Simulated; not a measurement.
# RuF3, PBE: a self-consistent calculation at fixed positions

Program: an electronic-structure code (development build), plane waves with its own PAW datasets. The system is an isolated atom, molecule or cluster in a periodic box.

## Input

Lengths are in Å, energies in eV and positions fractional. Keys for the starting density, mixing and convergence are left out.

```yaml
crystal:
  lattice:
    - [13.990056, 0.0, 0.0]
    - [0.0, 13.990056, 0.0]
    - [0.0, 0.0, 13.990056]
  atoms:
    - { symbol: Ru, position: [0.5, 0.5, 0.5], spin: 2 }
    - { symbol: F, position: [0.63328457, 0.5, 0.5] }
    - { symbol: F, position: [0.433357715, 0.615427823, 0.5] }
    - { symbol: F, position: [0.433357715, 0.384572177, 0.5] }
kpoints:
  mp_grid: { grid: [1, 1, 1], shift: [0.0, 0.0, 0.0] }
magnetization:
  spin_polarized: true
scf:
  occupations: { method: fermi_dirac }
hamiltonian:
  pseudopotentials: { kind: paw }
  xc: pbe
total_charge: 1
basis:
  ecutwfc: 420
```

## Result

- Free energy: -8290.8077 eV per cell, -2072.7019 eV per atom (its zero depends on the PAW datasets)
- Energy extrapolated to zero smearing: -8290.7317 eV per cell
- Valence electrons: 36
- k-points at the start of the run: 1
- Spin: collinear
- Total spin moment of the cell: about 2.0 μB

Electrons near each atom are the smooth valence density's integral over a sphere (radii in Å: Ru 1.40, F 0.96). The spheres may overlap, only waves up to 11 Å⁻¹ are summed, and the values aren't ionic charges. The spin moments are the program's own, from other spheres that don't overlap.

| Atom | Electrons | Spin moment, μB |
|---|---|---|
| Ru 1 | 15.07 | 1.07 |
| F 2 | 6.56 | 0.07 |
| F 3 | 6.56 | 0.07 |
| F 4 | 6.56 | 0.07 |

Long-wave Fourier components of the smooth valence density, as its integral over the cell times exp(-iG·r), in electrons:

| h k l | d, Å | Re | Im |
|---|---|---|---|
| 0 0 1 | 13.990 | -35.4 | 0.00 |
| 0 1 0 | 13.990 | -31.9 | 0.00 |
| 1 0 0 | 13.990 | -31.9 | -0.49 |
| 0 1 1 | 9.893 | 31.3 | 0.00 |
| 0 1 -1 | 9.893 | 31.3 | 0.00 |
| 1 0 1 | 9.893 | 31.3 | 0.48 |
| 1 0 -1 | 9.893 | 31.3 | 0.48 |
| 1 1 0 | 9.893 | 28.2 | -0.92 |
| 1 -1 0 | 9.893 | 28.2 | -0.92 |
| 1 1 1 | 8.077 | -27.7 | 0.91 |
| 1 1 -1 | 8.077 | -27.7 | 0.91 |
| 1 -1 1 | 8.077 | -27.7 | 0.91 |
| 1 -1 -1 | 8.077 | -27.7 | 0.91 |
| 0 0 2 | 6.995 | 33.6 | 0.00 |

This state isn't known to be the ground state.
